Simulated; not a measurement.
# PCuGa3, PBE: a self-consistent calculation at fixed positions

Program: an electronic-structure code (development build), plane waves with its own PAW datasets. The cell is a known structure type with other elements put in, at an estimated volume. It was generated, and needn't be a real material.

## Input

Lengths are in Å, energies in eV and positions fractional. Keys for the starting density, mixing and convergence are left out.

```yaml
crystal:
  lattice:
    - [0.0, 3.97085, 0.0]
    - [3.97085, 0.0, 0.0]
    - [1.985425, 1.985425, -4.983399]
  atoms:
    - { symbol: P, position: [0.1352, 0.1352, 0.7296] }
    - { symbol: Cu, position: [0.52181, 0.52181, 0.95638] }
    - { symbol: Ga, position: [0.884, 0.384, 0.232] }
    - { symbol: Ga, position: [0.384, 0.884, 0.232] }
    - { symbol: Ga, position: [0.75099, 0.75099, 0.49802] }
kpoints:
  mp_grid: { grid: [5, 5, 4], shift: [0.0, 0.0, 0.0] }
magnetization:
  spin_polarized: false
scf:
  occupations: { method: fermi_dirac }
  lower_state_search: "off"
hamiltonian:
  pseudopotentials: { kind: paw }
  xc: pbe
basis:
  ecutwfc: 420
```

## Result

- Free energy: -18727.5573 eV per cell, -3745.5115 eV per atom (its zero depends on the PAW datasets)
- Energy extrapolated to zero smearing: -18727.5238 eV per cell
- Valence electrons: 63
- k-points at the start of the run: 33
- Spin: not polarised

Electrons near each atom are the smooth valence density's integral over a sphere (radii in Å: P 1.39, Cu 1.40, Ga 1.40). The spheres may overlap, only waves up to 11 Å⁻¹ are summed, and the values aren't ionic charges.

| Atom | Electrons |
|---|---|
| P 1 | 4.05 |
| Cu 2 | 18.70 |
| Ga 3 | 12.19 |
| Ga 4 | 12.19 |
| Ga 5 | 12.36 |

Long-wave Fourier components of the smooth valence density, as its integral over the cell times exp(-iG·r), in electrons:

| h k l | d, Å | Re | Im |
|---|---|---|---|
| 0 0 1 | 4.983 | 7.36 | -14.2 |
| 0 1 0 | 3.689 | -13.9 | 10.3 |
| 0 1 1 | 3.689 | -13.9 | -10.3 |
| 1 0 0 | 3.689 | -13.9 | 10.3 |
| 1 0 1 | 3.689 | -13.9 | -10.3 |
| 1 1 1 | 2.808 | 6.84 | 0.00 |
| 1 -1 0 | 2.808 | 6.84 | 0.00 |
| 0 1 2 | 2.548 | -13.3 | 3.50 |
| 0 1 -1 | 2.548 | -13.3 | -3.50 |
| 1 0 2 | 2.548 | -13.3 | 3.50 |
| 1 0 -1 | 2.548 | -13.3 | -3.50 |
| 0 0 2 | 2.492 | 2.58 | 3.22 |
| 1 1 0 | 2.446 | 2.64 | -20.2 |
| 1 1 2 | 2.446 | 2.64 | 20.2 |

This state isn't known to be the ground state.
